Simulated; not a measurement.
# Br2F4C6, a composed functional: a self-consistent calculation at fixed positions

Program: an electronic-structure code (development build), plane waves with its own PAW datasets. The cell is a known structure type with other elements put in, at an estimated volume. It was generated, and needn't be a real material.

## Input

Lengths are in Å, energies in eV and positions fractional. Keys for the starting density, mixing and convergence are left out.

```yaml
crystal:
  lattice:
    - [4.658438, 3.955644, 0.0]
    - [4.658438, -3.955644, 0.0]
    - [0.702918, 0.0, -5.217405]
  atoms:
    - { symbol: Br, position: [0.23788, 0.23788, 0.38996] }
    - { symbol: Br, position: [0.76212, 0.76212, 0.61004] }
    - { symbol: F, position: [0.79381, 0.40925, 0.16995] }
    - { symbol: F, position: [0.59075, 0.20619, 0.83005] }
    - { symbol: F, position: [0.20619, 0.59075, 0.83005] }
    - { symbol: F, position: [0.40925, 0.79381, 0.16995] }
    - { symbol: C, position: [0.1071, 0.1071, 0.1751] }
    - { symbol: C, position: [0.8929, 0.8929, 0.8249] }
    - { symbol: C, position: [0.89744, 0.2079, 0.0866] }
    - { symbol: C, position: [0.7921, 0.10256, 0.9134] }
    - { symbol: C, position: [0.10256, 0.7921, 0.9134] }
    - { symbol: C, position: [0.2079, 0.89744, 0.0866] }
kpoints:
  mp_grid: { grid: [3, 3, 4], shift: [0.5, 0.5, 0.5] }
magnetization:
  spin_polarized: false
scf:
  occupations: { method: fermi_dirac }
  lower_state_search: "off"
hamiltonian:
  pseudopotentials: { kind: paw }
  xc:
    exchange: { pbe: { weight: 1.0, kappa: 0.814, mu: 0.1183 } }
    correlation: pbe
basis:
  ecutwfc: 420
```

## Result

- Free energy: -10115.7268 eV per cell, -842.9772 eV per atom (its zero depends on the PAW datasets)
- Energy extrapolated to zero smearing: -10115.7268 eV per cell
- Valence electrons: 66
- k-points at the start of the run: 12
- Spin: not polarised

Electrons near each atom are the smooth valence density's integral over a sphere (radii in Å: Br 1.40, F 0.96, C 1.06). The spheres may overlap, only waves up to 11 Å⁻¹ are summed, and the values aren't ionic charges.

| Atom | Electrons |
|---|---|
| Br 1 | 6.36 |
| Br 2 | 6.36 |
| F 3 | 6.78 |
| F 4 | 6.78 |
| F 5 | 6.78 |
| F 6 | 6.78 |
| C 7 | 4.57 |
| C 8 | 4.57 |
| C 9 | 4.79 |
| C 10 | 4.79 |
| C 11 | 4.79 |
| C 12 | 4.79 |

Long-wave Fourier components of the smooth valence density, as its integral over the cell times exp(-iG·r), in electrons:

| h k l | d, Å | Re | Im |
|---|---|---|---|
| 0 1 0 | 6.008 | 5.96 | 0.00 |
| 1 0 0 | 6.008 | 5.96 | 0.00 |
| 0 0 1 | 5.217 | 18.4 | 0.00 |
| 1 1 0 | 4.617 | 8.85 | 0.00 |
| 0 1 1 | 4.120 | -1.86 | 0.00 |
| 1 0 1 | 4.120 | -1.86 | 0.00 |
| 1 -1 0 | 3.956 | -7.94 | 0.00 |
| 0 1 -1 | 3.780 | 7.81 | 0.00 |
| 1 0 -1 | 3.780 | 7.81 | 0.00 |
| 1 1 1 | 3.712 | -11.3 | 0.00 |
| 1 1 -1 | 3.249 | 41.3 | 0.00 |
| 1 -1 1 | 3.152 | -13.0 | 0.00 |
| 1 -1 -1 | 3.152 | -13.0 | 0.00 |
| 0 2 0 | 3.004 | -11.4 | 0.00 |

This state isn't known to be the ground state.
